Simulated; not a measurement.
# O10La2CsMg3, a composed functional: a self-consistent calculation at fixed positions

Program: an electronic-structure code (development build), plane waves with its own PAW datasets. The cell is a known structure type with other elements put in, at an estimated volume. It was generated, and needn't be a real material.

## Input

Lengths are in Å, energies in eV and positions fractional. Keys for the starting density, mixing and convergence are left out.

```yaml
crystal:
  lattice:
    - [3.932856, 0.0, 0.0]
    - [0.0, 3.932856, 0.0]
    - [0.0, 0.0, 15.670801]
  atoms:
    - { symbol: O, position: [0.0, 0.5, 0.257] }
    - { symbol: O, position: [0.5, 0.0, 0.257] }
    - { symbol: O, position: [0.0, 0.5, 0.743] }
    - { symbol: O, position: [0.5, 0.0, 0.743] }
    - { symbol: La, position: [0.5, 0.5, 0.1442] }
    - { symbol: La, position: [0.5, 0.5, 0.8558] }
    - { symbol: O, position: [0.0, 0.0, 0.396] }
    - { symbol: O, position: [0.0, 0.0, 0.604] }
    - { symbol: Cs, position: [0.5, 0.5, 0.5] }
    - { symbol: Mg, position: [0.0, 0.0, 0.2832] }
    - { symbol: Mg, position: [0.0, 0.0, 0.7168] }
    - { symbol: O, position: [0.0, 0.0, 0.128] }
    - { symbol: O, position: [0.0, 0.0, 0.872] }
    - { symbol: O, position: [0.0, 0.5, 0.0] }
    - { symbol: O, position: [0.5, 0.0, 0.0] }
    - { symbol: Mg, position: [0.0, 0.0, 0.0] }
kpoints:
  mp_grid: { grid: [5, 5, 2], shift: [0.0, 0.0, 0.0] }
magnetization:
  spin_polarized: false
scf:
  occupations: { method: fermi_dirac, width: 0.0469 }
  lower_state_search: "off"
hamiltonian:
  pseudopotentials: { kind: paw }
  xc:
    exchange: { pbe: { weight: 1.0, kappa: 0.74, mu: 0.1705 } }
    correlation: lda
basis:
  ecutwfc: 420
```

## Result

- Free energy: -29715.2281 eV per cell, -1857.2018 eV per atom (its zero depends on the PAW datasets)
- Energy extrapolated to zero smearing: -29715.1147 eV per cell
- Valence electrons: 121
- k-points at the start of the run: 12
- Spin: not polarised

Electrons near each atom are the smooth valence density's integral over a sphere (radii in Å: O 0.95, La 1.40, Cs 1.40, Mg 1.40). The spheres may overlap, only waves up to 11 Å⁻¹ are summed, and the values aren't ionic charges.

| Atom | Electrons |
|---|---|
| O 1 | 5.55 |
| O 2 | 5.55 |
| O 3 | 5.55 |
| O 4 | 5.55 |
| La 5 | 8.04 |
| La 6 | 8.04 |
| O 7 | 5.43 |
| O 8 | 5.43 |
| Cs 9 | 6.69 |
| Mg 10 | 10.36 |
| Mg 11 | 10.36 |
| O 12 | 5.55 |
| O 13 | 5.55 |
| O 14 | 5.57 |
| O 15 | 5.57 |
| Mg 16 | 10.39 |

Long-wave Fourier components of the smooth valence density, as its integral over the cell times exp(-iG·r), in electrons:

| h k l | d, Å | Re | Im |
|---|---|---|---|
| 0 0 1 | 15.671 | 19.7 | 0.00 |
| 0 0 2 | 7.835 | -13.5 | 0.00 |
| 0 0 3 | 5.224 | 9.18 | 0.00 |
| 0 1 0 | 3.933 | 28.2 | 0.00 |
| 1 0 0 | 3.933 | 28.2 | 0.00 |
| 0 0 4 | 3.918 | 24.4 | 0.00 |
| 0 1 1 | 3.815 | 1.19 | 0.00 |
| 0 1 -1 | 3.815 | 1.19 | 0.00 |
| 1 0 1 | 3.815 | 1.19 | 0.00 |
| 1 0 -1 | 3.815 | 1.19 | 0.00 |
| 0 1 2 | 3.515 | -5.58 | 0.00 |
| 0 1 -2 | 3.515 | -5.58 | 0.00 |
| 1 0 2 | 3.515 | -5.58 | 0.00 |
| 1 0 -2 | 3.515 | -5.58 | 0.00 |

This state isn't known to be the ground state.
